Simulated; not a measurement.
# Nd2Ag4In2, r2SCAN +U: a self-consistent calculation at fixed positions

Program: an electronic-structure code (development build), plane waves with its own PAW datasets. The cell matches entry 1509647 of the Crystallography Open Database, at 1.019 times its volume per atom.

## Input

Lengths are in Å, energies in eV and positions fractional. Keys for the starting density, mixing and convergence are left out.

```yaml
crystal:
  lattice:
    - [0.0, 7.08845266, 7.08845266]
    - [3.54422633, 0.0, 3.54422633]
    - [3.54422633, 3.54422633, 0.0]
  atoms:
    - { symbol: Nd, position: [0.25, 0.5, 0.5], spin: 3.0 }
    - { symbol: Nd, position: [0.75, 0.5, 0.5], spin: -3.0 }
    - { symbol: Ag, position: [0.125, 0.25, 0.25] }
    - { symbol: Ag, position: [0.625, 0.25, 0.25] }
    - { symbol: Ag, position: [0.375, 0.75, 0.75] }
    - { symbol: Ag, position: [0.875, 0.75, 0.75] }
    - { symbol: In, position: [0.0, 0.0, 0.0] }
    - { symbol: In, position: [0.5, 0.0, 0.0] }
kpoints:
  mp_grid: { grid: [3, 5, 5], shift: [0.0, 0.0, 0.0] }
magnetization:
  spin_polarized: true
scf:
  occupations: { method: fermi_dirac, width: 0.0309 }
hamiltonian:
  pseudopotentials: { kind: paw }
  xc: r2scan
  hubbard:
    projectors: all-electron-ortho-atomic
    sites: [{ species: Nd, l: f, u_eff: 4.68 }]
basis:
  ecutwfc: 500
```

## Result

- Free energy: -56332.3778 eV per cell, -7041.5472 eV per atom (its zero depends on the PAW datasets)
- Energy extrapolated to zero smearing: -56332.3732 eV per cell
- Valence electrons: 130
- k-points at the start of the run: 24
- Spin: collinear
- Total spin moment of the cell: about 0.0 μB

Electrons near each atom are the smooth valence density's integral over a sphere (radii in Å: Nd 1.40, Ag 1.40, In 1.40). The spheres may overlap, only waves up to 11 Å⁻¹ are summed, and the values aren't ionic charges. The spin moments are the program's own, from other spheres that don't overlap.

| Atom | Electrons | Spin moment, μB |
|---|---|---|
| Nd 1 | 11.46 | 3.07 |
| Nd 2 | 11.46 | -3.07 |
| Ag 3 | 18.12 | 0.00 |
| Ag 4 | 18.12 | 0.00 |
| Ag 5 | 18.12 | 0.00 |
| Ag 6 | 18.12 | 0.00 |
| In 7 | 11.44 | 0.00 |
| In 8 | 11.44 | 0.00 |

Long-wave Fourier components of the smooth valence density, as its integral over the cell times exp(-iG·r), in electrons:

| h k l | d, Å | Re | Im |
|---|---|---|---|
| 0 0 1 | 4.093 | 1.25 | 0.00 |
| 0 1 0 | 4.093 | 1.25 | 0.00 |
| 2 0 0 | 4.093 | 1.25 | 0.00 |
| 2 1 1 | 4.093 | 1.25 | 0.00 |
| 0 1 1 | 3.544 | -23.5 | 0.00 |
| 2 0 1 | 3.544 | -23.5 | 0.00 |
| 2 1 0 | 3.544 | -23.5 | 0.00 |
| 0 1 -1 | 2.506 | 65.8 | 0.00 |
| 2 0 -1 | 2.506 | 65.8 | 0.00 |
| 2 1 2 | 2.506 | 65.8 | 0.00 |
| 2 2 1 | 2.506 | 65.8 | 0.00 |
| 2 -1 0 | 2.506 | 65.8 | 0.00 |
| 4 1 1 | 2.506 | 65.8 | 0.00 |
| 0 1 2 | 2.137 | 3.00 | 0.00 |

This state isn't known to be the ground state. An open f shell has many self-consistent states, and a run often ends in a higher one.
